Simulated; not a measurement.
# SrCd2Sb2, a composed functional: a self-consistent calculation at fixed positions

Program: an electronic-structure code (development build), plane waves with its own PAW datasets. The cell is strained, with displaced atoms. It was generated, and needn't be a real material.

## Input

Lengths are in Å, energies in eV and positions fractional. Keys for the starting density, mixing and convergence are left out.

```yaml
crystal:
  lattice:
    - [2.356587, 4.171614, 0.068936]
    - [-2.249031, 4.109516, 0.005912]
    - [0.104687, 0.07178, 7.939882]
  atoms:
    - { symbol: Sr, position: [0.015732, 0.026, 0.998449] }
    - { symbol: Cd, position: [0.367199, 0.350231, 0.631786] }
    - { symbol: Cd, position: [0.673911, 0.695985, 0.363358] }
    - { symbol: Sb, position: [0.384271, 0.29724, 0.224283] }
    - { symbol: Sb, position: [0.637805, 0.710476, 0.715223] }
kpoints:
  mp_grid: { grid: [5, 5, 3], shift: [0.0, 0.5, 0.0] }
magnetization:
  spin_polarized: false
scf:
  occupations: { method: fermi_dirac }
  lower_state_search: "off"
hamiltonian:
  pseudopotentials: { kind: paw }
  xc:
    exchange: { pbe: { weight: 1.0, kappa: 0.695, mu: 0.1481 } }
    correlation: { pbe: { weight: 1.0, beta: 0.0671 } }
basis:
  ecutwfc: 420
```

## Result

- Free energy: -32729.9483 eV per cell, -6545.9897 eV per atom (its zero depends on the PAW datasets)
- Energy extrapolated to zero smearing: -32729.9472 eV per cell
- Valence electrons: 80
- k-points at the start of the run: 38
- Spin: not polarised

Electrons near each atom are the smooth valence density's integral over a sphere (radii in Å: Sr 1.40, Cd 1.40, Sb 1.40). The spheres may overlap, only waves up to 11 Å⁻¹ are summed, and the values aren't ionic charges.

| Atom | Electrons |
|---|---|
| Sr 1 | 8.02 |
| Cd 2 | 18.77 |
| Cd 3 | 18.75 |
| Sb 4 | 13.23 |
| Sb 5 | 13.26 |

Long-wave Fourier components of the smooth valence density, as its integral over the cell times exp(-iG·r), in electrons:

| h k l | d, Å | Re | Im |
|---|---|---|---|
| 0 0 1 | 7.937 | -17.0 | -0.49 |
| 1 1 0 | 4.139 | -19.2 | 3.39 |
| 1 0 0 | 4.068 | -27.1 | 2.76 |
| 0 1 0 | 3.979 | -14.3 | 1.23 |
| 0 0 2 | 3.968 | -17.7 | -8.06 |
| 1 1 1 | 3.697 | 13.3 | 3.12 |
| 1 0 1 | 3.668 | 21.1 | -5.66 |
| 1 1 -1 | 3.644 | 16.5 | -4.89 |
| 0 1 -1 | 3.578 | 14.4 | -3.49 |
| 1 0 -1 | 3.574 | 12.9 | -3.43 |
| 0 1 1 | 3.537 | 14.8 | -7.78 |
| 1 1 2 | 2.890 | 35.5 | -4.77 |
| 1 0 2 | 2.887 | -3.02 | 5.48 |
| 1 1 -2 | 2.840 | -8.03 | 1.00 |

This state isn't known to be the ground state.
